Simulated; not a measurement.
# B2Na2Sb4K3, r2SCAN: a self-consistent calculation at fixed positions

Program: an electronic-structure code (development build), plane waves with its own PAW datasets. The cell is a crystal's, with a point defect. It was generated, and needn't be a real material.

## Input

Lengths are in Å, energies in eV and positions fractional. Keys for the starting density, mixing and convergence are left out.

```yaml
crystal:
  lattice:
    - [-0.138958, 5.173203, -0.054291]
    - [6.844647, -2.761044, 0.087808]
    - [-0.238442, 2.700916, -11.359661]
  atoms:
    - { symbol: B, position: [0.494473, 0.000174, 0.996355] }
    - { symbol: Na, position: [0.307783, 0.447543, 0.874615] }
    - { symbol: Na, position: [0.702762, 0.542952, 0.135105] }
    - { symbol: Sb, position: [0.473984, 0.307527, 0.368266] }
    - { symbol: Sb, position: [0.526014, 0.696626, 0.634338] }
    - { symbol: K, position: [0.010351, 0.865371, 0.813653] }
    - { symbol: K, position: [0.937572, 0.130364, 0.186175] }
    - { symbol: B, position: [0.50342, 0.513119, 0.502142] }
    - { symbol: Sb, position: [0.367775, 0.760745, 0.092185] }
    - { symbol: Sb, position: [0.654073, 0.221954, 0.917975] }
    - { symbol: K, position: [0.849217, 0.247444, 0.586427] }
kpoints:
  mp_grid: { grid: [4, 3, 2], shift: [0.5, 0.0, 0.5] }
magnetization:
  spin_polarized: false
scf:
  occupations: { method: fermi_dirac, width: 0.0289 }
  lower_state_search: "off"
hamiltonian:
  pseudopotentials: { kind: paw }
  xc: r2scan
basis:
  ecutwfc: 500
```

## Result

- Free energy: -33913.3667 eV per cell, -3083.0333 eV per atom (its zero depends on the PAW datasets)
- Energy extrapolated to zero smearing: -33913.3548 eV per cell
- Valence electrons: 111
- k-points at the start of the run: 12
- Spin: not polarised

Electrons near each atom are the smooth valence density's integral over a sphere (radii in Å: B 1.15, Na 1.40, Sb 1.40, K 1.40). The spheres may overlap, only waves up to 11 Å⁻¹ are summed, and the values aren't ionic charges.

| Atom | Electrons |
|---|---|
| B 1 | 3.25 |
| Na 2 | 8.26 |
| Na 3 | 8.27 |
| Sb 4 | 13.28 |
| Sb 5 | 13.39 |
| K 6 | 7.82 |
| K 7 | 7.82 |
| B 8 | 2.89 |
| Sb 9 | 13.37 |
| Sb 10 | 13.66 |
| K 11 | 7.82 |

Long-wave Fourier components of the smooth valence density, as its integral over the cell times exp(-iG·r), in electrons:

| h k l | d, Å | Re | Im |
|---|---|---|---|
| 0 0 1 | 11.329 | 16.5 | 3.43 |
| 0 1 0 | 6.766 | -11.1 | -7.36 |
| 0 1 -1 | 5.869 | 14.2 | 4.33 |
| 0 1 1 | 5.751 | -0.62 | 6.63 |
| 0 0 2 | 5.664 | 6.27 | -6.94 |
| 1 -1 1 | 4.829 | -25.7 | -2.61 |
| 1 -1 0 | 4.775 | 1.41 | 7.18 |
| 1 0 1 | 4.654 | -0.71 | 0.14 |
| 1 0 0 | 4.635 | -30.5 | 8.68 |
| 0 1 -2 | 4.394 | -36.4 | -5.57 |
| 0 1 2 | 4.295 | 30.3 | -3.95 |
| 1 -1 2 | 4.171 | 12.1 | 7.82 |
| 1 -1 -1 | 4.068 | -5.48 | -0.18 |
| 1 0 2 | 4.036 | -5.40 | -0.60 |

This state isn't known to be the ground state.
